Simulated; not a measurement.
# Ba2CaTeO6, a composed functional: a self-consistent calculation at fixed positions

Program: an electronic-structure code (development build), plane waves with its own PAW datasets. The cell is strained, with displaced atoms. It was generated, and needn't be a real material.

## Input

Lengths are in Å, energies in eV and positions fractional. Keys for the starting density, mixing and convergence are left out.

```yaml
crystal:
  lattice:
    - [0.098537, 4.200748, 4.255602]
    - [4.2861, 0.059367, 4.294772]
    - [4.274748, 4.228566, 0.070719]
  atoms:
    - { symbol: Ba, position: [0.258214, 0.229033, 0.286109] }
    - { symbol: Ba, position: [0.785963, 0.717947, 0.733037] }
    - { symbol: Ca, position: [0.943251, 0.042933, 0.970456] }
    - { symbol: Te, position: [0.519303, 0.505213, 0.479204] }
    - { symbol: O, position: [0.701776, 0.26765, 0.258566] }
    - { symbol: O, position: [0.290859, 0.72092, 0.245383] }
    - { symbol: O, position: [0.256124, 0.716582, 0.723944] }
    - { symbol: O, position: [0.761636, 0.259747, 0.7141] }
    - { symbol: O, position: [0.29116, 0.290757, 0.664234] }
    - { symbol: O, position: [0.772052, 0.68731, 0.257981] }
kpoints:
  mp_grid: { grid: [4, 4, 4], shift: [0.5, 0.5, 0.5] }
magnetization:
  spin_polarized: false
scf:
  occupations: { method: cold, width: 0.0821 }
  lower_state_search: "off"
hamiltonian:
  pseudopotentials: { kind: paw }
  xc:
    exchange: { pbe: { weight: 1.0, kappa: 0.933, mu: 0.1504 } }
    correlation: pbesol
basis:
  ecutwfc: 420
```

## Result

- Free energy: -23901.6155 eV per cell, -2390.1615 eV per atom (its zero depends on the PAW datasets)
- Energy extrapolated to zero smearing: -23901.6155 eV per cell
- Valence electrons: 82
- k-points at the start of the run: 32
- Spin: not polarised

Electrons near each atom are the smooth valence density's integral over a sphere (radii in Å: Ba 1.40, Ca 1.40, Te 1.40, O 0.95). The spheres may overlap, only waves up to 11 Å⁻¹ are summed, and the values aren't ionic charges.

| Atom | Electrons |
|---|---|
| Ba 1 | 7.40 |
| Ba 2 | 7.36 |
| Ca 3 | 9.14 |
| Te 4 | 15.42 |
| O 5 | 5.73 |
| O 6 | 5.69 |
| O 7 | 5.70 |
| O 8 | 5.80 |
| O 9 | 5.75 |
| O 10 | 5.77 |

Long-wave Fourier components of the smooth valence density, as its integral over the cell times exp(-iG·r), in electrons:

| h k l | d, Å | Re | Im |
|---|---|---|---|
| 1 1 1 | 4.959 | -6.31 | 1.77 |
| 0 1 0 | 4.866 | -12.0 | -2.12 |
| 0 0 1 | 4.850 | -12.1 | -1.11 |
| 1 0 0 | 4.807 | -7.44 | 3.90 |
| 1 1 0 | 4.239 | 18.7 | 0.62 |
| 0 1 1 | 4.229 | 18.1 | 3.54 |
| 1 0 1 | 4.184 | 17.0 | 8.78 |
| 1 2 1 | 3.033 | 14.1 | -2.87 |
| 1 1 2 | 3.006 | 11.7 | 2.08 |
| 2 1 1 | 2.988 | 10.9 | 6.19 |
| 0 1 -1 | 2.967 | 13.5 | -0.63 |
| 1 0 -1 | 2.956 | 13.1 | -1.42 |
| 1 -1 0 | 2.944 | 11.1 | -0.49 |
| 1 2 2 | 2.583 | -3.19 | 0.76 |

This state isn't known to be the ground state.
